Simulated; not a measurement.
# NiO2N4H12, r2SCAN: a self-consistent calculation at fixed positions

Program: an electronic-structure code (development build), plane waves with its own PAW datasets. The system is an isolated atom, molecule or cluster in a periodic box.

## Input

Lengths are in Å, energies in eV and positions fractional. Keys for the starting density, mixing and convergence are left out.

```yaml
crystal:
  lattice:
    - [11.550275, 0.0, 0.0]
    - [0.0, 11.758326, 0.0]
    - [0.0, 0.0, 11.3705]
  atoms:
    - { symbol: Ni, position: [0.517119868, 0.488415083, 0.453954737], spin: 2 }
    - { symbol: O, position: [0.450021512, 0.494709645, 0.323516336] }
    - { symbol: O, position: [0.621994479, 0.593331885, 0.400202827] }
    - { symbol: "N", position: [0.58749401, 0.500470511, 0.606761952] }
    - { symbol: H, position: [0.647955687, 0.438813698, 0.618841441] }
    - { symbol: H, position: [0.634095331, 0.559849781, 0.619599382] }
    - { symbol: H, position: [0.52218959, 0.477343308, 0.676483664] }
    - { symbol: "N", position: [0.396686013, 0.403096423, 0.513962485] }
    - { symbol: H, position: [0.427707456, 0.312845789, 0.50630038] }
    - { symbol: H, position: [0.388123529, 0.406582388, 0.595769858] }
    - { symbol: H, position: [0.318480966, 0.401871777, 0.468526903] }
    - { symbol: "N", position: [0.597645597, 0.371103859, 0.412718754] }
    - { symbol: H, position: [0.681519034, 0.405818686, 0.366419309] }
    - { symbol: H, position: [0.619377937, 0.318163915, 0.495965857] }
    - { symbol: H, position: [0.556082041, 0.326502294, 0.357762639] }
    - { symbol: "N", position: [0.426864938, 0.609081657, 0.505253885] }
    - { symbol: H, position: [0.45524059, 0.687154211, 0.478092843] }
    - { symbol: H, position: [0.335641333, 0.624109481, 0.456038191] }
    - { symbol: H, position: [0.403511974, 0.626472545, 0.598768979] }
kpoints:
  mp_grid: { grid: [1, 1, 1], shift: [0.0, 0.0, 0.0] }
magnetization:
  spin_polarized: true
scf:
  occupations: { method: fermi_dirac }
hamiltonian:
  pseudopotentials: { kind: paw }
  xc: r2scan
basis:
  ecutwfc: 500
```

## Result

- Free energy: -8706.3709 eV per cell, -458.2300 eV per atom (its zero depends on the PAW datasets)
- Energy extrapolated to zero smearing: -8706.3426 eV per cell
- Valence electrons: 62
- k-points at the start of the run: 1
- Spin: collinear, with every site's spin moment under 0.01 μB

Electrons near each atom are the smooth valence density's integral over a sphere (radii in Å: Ni 1.38, O 0.95, N 1.02, H 0.66). The spheres may overlap, only waves up to 11 Å⁻¹ are summed, and the values aren't ionic charges.

| Atom | Electrons |
|---|---|
| Ni 1 | 20.14 |
| O 2 | 5.62 |
| O 3 | 5.49 |
| N 4 | 5.58 |
| H 5 | 0.98 |
| H 6 | 1.22 |
| H 7 | 0.79 |
| N 8 | 5.55 |
| H 9 | 0.80 |
| H 10 | 1.14 |
| H 11 | 0.90 |
| N 12 | 5.46 |
| H 13 | 0.69 |
| H 14 | 0.75 |
| H 15 | 1.10 |
| N 16 | 5.30 |
| H 17 | 0.95 |
| H 18 | 0.68 |
| H 19 | 0.81 |

Long-wave Fourier components of the smooth valence density, as its integral over the cell times exp(-iG·r), in electrons:

| h k l | d, Å | Re | Im |
|---|---|---|---|
| 0 1 0 | 11.758 | -52.6 | -3.07 |
| 1 0 0 | 11.550 | -52.1 | 4.51 |
| 0 0 1 | 11.370 | -51.0 | -12.2 |
| 1 1 0 | 8.240 | 45.3 | -1.54 |
| 1 -1 0 | 8.240 | 44.3 | -6.56 |
| 0 1 1 | 8.174 | 42.1 | 12.9 |
| 0 1 -1 | 8.174 | 43.9 | -7.82 |
| 1 0 1 | 8.103 | 44.5 | 7.57 |
| 1 0 -1 | 8.103 | 41.4 | -13.8 |
| 1 1 1 | 6.672 | -36.6 | -8.48 |
| 1 1 -1 | 6.672 | -37.6 | 10.5 |
| 1 -1 1 | 6.672 | -37.6 | -3.98 |
| 1 -1 -1 | 6.672 | -34.9 | 14.0 |
| 0 2 0 | 5.879 | 32.0 | 3.72 |

This state isn't known to be the ground state.
